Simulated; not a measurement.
# AuAgCs2Cl6, PBE: a self-consistent calculation at fixed positions

Program: an electronic-structure code (development build), plane waves with its own PAW datasets. The cell is strained, with displaced atoms. It was generated, and needn't be a real material.

## Input

Lengths are in Å, energies in eV and positions fractional. Keys for the starting density, mixing and convergence are left out.

```yaml
crystal:
  lattice:
    - [0.030547, 7.20631, 0.030987]
    - [7.273085, 0.030547, -0.021056]
    - [3.667522, 3.595314, -5.333847]
  atoms:
    - { symbol: Au, position: [0.003306, 0.977071, 0.008423] }
    - { symbol: Ag, position: [0.469823, 0.482003, 0.998572] }
    - { symbol: Cs, position: [0.761427, 0.265535, 0.475623] }
    - { symbol: Cs, position: [0.254686, 0.771569, 0.493385] }
    - { symbol: Cl, position: [0.289985, 0.284986, 0.43899] }
    - { symbol: Cl, position: [0.692789, 0.72296, 0.580707] }
    - { symbol: Cl, position: [0.206651, 0.209767, 0.004295] }
    - { symbol: Cl, position: [0.231881, 0.794381, 0.979338] }
    - { symbol: Cl, position: [0.779824, 0.771299, 0.001401] }
    - { symbol: Cl, position: [0.767439, 0.224074, 0.005545] }
kpoints:
  mp_grid: { grid: [3, 3, 4], shift: [0.5, 0.5, 0.5] }
magnetization:
  spin_polarized: false
scf:
  occupations: { method: fermi_dirac }
  lower_state_search: "off"
hamiltonian:
  pseudopotentials: { kind: paw }
  xc: pbe
basis:
  ecutwfc: 420
```

## Result

- Free energy: -38568.3731 eV per cell, -3856.8373 eV per atom (its zero depends on the PAW datasets)
- Energy extrapolated to zero smearing: -38568.3724 eV per cell
- Valence electrons: 98
- k-points at the start of the run: 18
- Spin: not polarised

Electrons near each atom are the smooth valence density's integral over a sphere (radii in Å: Au 1.40, Ag 1.40, Cs 1.40, Cl 1.28). The spheres may overlap, only waves up to 11 Å⁻¹ are summed, and the values aren't ionic charges.

| Atom | Electrons |
|---|---|
| Au 1 | 18.24 |
| Ag 2 | 18.12 |
| Cs 3 | 6.69 |
| Cs 4 | 6.69 |
| Cl 5 | 6.24 |
| Cl 6 | 6.30 |
| Cl 7 | 6.33 |
| Cl 8 | 6.45 |
| Cl 9 | 6.30 |
| Cl 10 | 6.20 |

Long-wave Fourier components of the smooth valence density, as the integral over the cell of the density times exp(-iG·r), in electrons:

| h k l | d, Å | Re | Im |
|---|---|---|---|
| 0 1 1 | 6.027 | -0.46 | -0.22 |
| 1 0 0 | 5.997 | 0.60 | -3.56 |
| 0 1 0 | 5.994 | 2.34 | 0.44 |
| 1 0 1 | 5.949 | 3.54 | -4.24 |
| 0 0 1 | 5.339 | 32.4 | -0.92 |
| 1 1 1 | 5.141 | 31.5 | 5.60 |
| 1 -1 0 | 5.097 | 31.6 | -2.05 |
| 1 1 0 | 3.707 | 28.2 | 2.96 |
| 1 -1 -1 | 3.706 | 28.7 | -2.01 |
| 1 1 2 | 3.699 | 27.8 | 5.57 |
| 1 -1 1 | 3.668 | 27.8 | -1.66 |
| 0 2 1 | 3.636 | 27.4 | 4.05 |
| 2 0 1 | 3.603 | 27.0 | 3.52 |
| 0 1 2 | 3.204 | 6.72 | -1.90 |

This state isn't known to be the ground state.
